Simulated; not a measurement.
# C2Cl2O4Pb2, a composed functional: a self-consistent calculation at fixed positions

Program: an electronic-structure code (development build), plane waves with its own PAW datasets. The cell is a slab in vacuum. It was generated, and needn't be a real material.

## Input

Lengths are in Å, energies in eV and positions fractional. Keys for the starting density, mixing and convergence are left out.

```yaml
crystal:
  lattice:
    - [9.732737, 0.0, 0.0]
    - [0.24679, 4.022105, 0.0]
    - [0.0, 0.0, 19.9176439]
  atoms:
    - { symbol: C, position: [0.482863, 0.638745, 0.4320626] }
    - { symbol: C, position: [0.438164, 0.37051, 0.48079864] }
    - { symbol: Cl, position: [0.822935, 0.278285, 0.4873756] }
    - { symbol: Cl, position: [0.102291, 0.721866, 0.4267573] }
    - { symbol: O, position: [0.584874, 0.786165, 0.44576705] }
    - { symbol: O, position: [0.262071, 0.716437, 0.5732427] }
    - { symbol: O, position: [0.335239, 0.228992, 0.46670362] }
    - { symbol: O, position: [0.502916, 0.338195, 0.53556912] }
    - { symbol: Pb, position: [0.650416, 0.794712, 0.5602354] }
    - { symbol: Pb, position: [0.112237, 0.255346, 0.54065314] }
kpoints:
  mp_grid: { grid: [2, 5, 1], shift: [0.0, 0.0, 0.0] }
magnetization:
  spin_polarized: false
scf:
  occupations: { method: gaussian, width: 0.0185 }
  lower_state_search: "off"
hamiltonian:
  pseudopotentials: { kind: paw }
  xc: { exchange: b88, correlation: pbe }
efield:
  axis: 3
  dipole_correction: true
basis:
  ecutwfc: 420
```

## Result

- Free energy: -28838.4140 eV per cell, -2883.8414 eV per atom (its zero depends on the PAW datasets)
- Energy extrapolated to zero smearing: -28838.4121 eV per cell
- Valence electrons: 74
- k-points at the start of the run: 6
- Spin: not polarised

Electrons near each atom are the smooth valence density's integral over a sphere (radii in Å: C 1.06, Cl 1.28, O 0.95, Pb 1.40). The spheres may overlap, only waves up to 11 Å⁻¹ are summed, and the values aren't ionic charges.

| Atom | Electrons |
|---|---|
| C 1 | 4.66 |
| C 2 | 5.76 |
| Cl 3 | 6.13 |
| Cl 4 | 6.07 |
| O 5 | 5.91 |
| O 6 | 5.34 |
| O 7 | 5.96 |
| O 8 | 5.94 |
| Pb 9 | 11.79 |
| Pb 10 | 11.73 |

Long-wave Fourier components of the smooth valence density, as its integral over the cell times exp(-iG·r), in electrons:

| h k l | d, Å | Re | Im |
|---|---|---|---|
| 0 0 1 | 19.918 | -69.2 | 3.43 |
| 0 0 2 | 9.959 | 56.0 | -6.27 |
| 1 0 0 | 9.714 | -10.8 | -5.90 |
| 1 0 1 | 8.731 | 9.56 | 5.04 |
| 1 0 -1 | 8.731 | 10.9 | 5.51 |
| 1 0 2 | 6.954 | -7.48 | -3.55 |
| 1 0 -2 | 6.954 | -9.64 | -3.67 |
| 0 0 3 | 6.639 | -37.9 | 8.05 |
| 1 0 3 | 5.481 | 4.96 | 2.15 |
| 1 0 -3 | 5.481 | 7.10 | 0.75 |
| 0 0 4 | 4.979 | 18.7 | -8.57 |
| 2 0 0 | 4.857 | 1.50 | -17.6 |
| 2 0 1 | 4.719 | 2.30 | 11.6 |
| 2 0 -1 | 4.719 | -5.51 | 20.1 |

This state isn't known to be the ground state.
